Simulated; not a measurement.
# Cu4Sb3, r2SCAN with spin-orbit coupling: a self-consistent calculation at fixed positions

Program: an electronic-structure code (development build), plane waves with its own PAW datasets. The cell is a known structure type with other elements put in, at an estimated volume. It was generated, and needn't be a real material.

## Input

Lengths are in Å, energies in eV and positions fractional. Keys for the starting density, mixing and convergence are left out.

```yaml
crystal:
  lattice:
    - [0.0, 3.481006, 0.0]
    - [3.481006, 0.0, 0.0]
    - [1.740503, 1.740503, -11.123598]
  atoms:
    - { symbol: Cu, position: [0.43, 0.43, 0.14] }
    - { symbol: Cu, position: [0.57, 0.57, 0.86] }
    - { symbol: Cu, position: [0.135, 0.135, 0.73] }
    - { symbol: Cu, position: [0.865, 0.865, 0.27] }
    - { symbol: Sb, position: [0.0, 0.0, 0.0] }
    - { symbol: Sb, position: [0.295, 0.295, 0.41] }
    - { symbol: Sb, position: [0.705, 0.705, 0.59] }
kpoints:
  mp_grid: { grid: [5, 5, 2], shift: [0.5, 0.5, 0.5] }
magnetization:
  noncollinear: true
  spin_orbit: true
scf:
  occupations: { method: gaussian, width: 0.025 }
hamiltonian:
  pseudopotentials: { kind: paw_fr }
  xc: r2scan
basis:
  ecutwfc: 500
```

## Result

- Free energy: -45980.5060 eV per cell, -6568.6437 eV per atom (its zero depends on the PAW datasets)
- Energy extrapolated to zero smearing: -45980.5044 eV per cell
- Valence electrons: 121
- k-points at the start of the run: 15
- Spin: spinor wavefunctions, with every site's spin moment under 0.01 μB

Electrons near each atom are the smooth valence density's integral over a sphere (radii in Å: Cu 1.40, Sb 1.40). The spheres may overlap, only waves up to 11 Å⁻¹ are summed, and the values aren't ionic charges.

| Atom | Electrons |
|---|---|
| Cu 1 | 18.20 |
| Cu 2 | 18.20 |
| Cu 3 | 18.19 |
| Cu 4 | 18.19 |
| Sb 5 | 12.91 |
| Sb 6 | 12.99 |
| Sb 7 | 12.99 |

Long-wave Fourier components of the smooth valence density, as its integral over the cell times exp(-iG·r), in electrons:

| h k l | d, Å | Re | Im |
|---|---|---|---|
| 0 0 1 | 11.124 | 9.16 | 0.00 |
| 0 0 2 | 5.562 | -17.1 | 0.00 |
| 0 0 3 | 3.708 | -3.16 | 0.00 |
| 0 1 0 | 3.439 | -3.17 | 0.00 |
| 0 1 1 | 3.439 | -3.17 | 0.00 |
| 1 0 0 | 3.439 | -3.17 | 0.00 |
| 1 0 1 | 3.439 | -3.17 | 0.00 |
| 0 1 2 | 3.151 | -9.05 | 0.00 |
| 0 1 -1 | 3.151 | -9.05 | 0.00 |
| 1 0 2 | 3.151 | -9.05 | 0.00 |
| 1 0 -1 | 3.151 | -9.05 | 0.00 |
| 0 0 4 | 2.781 | -3.76 | 0.00 |
| 0 1 3 | 2.742 | -4.24 | 0.00 |
| 0 1 -2 | 2.742 | -4.24 | 0.00 |

This state isn't known to be the ground state.
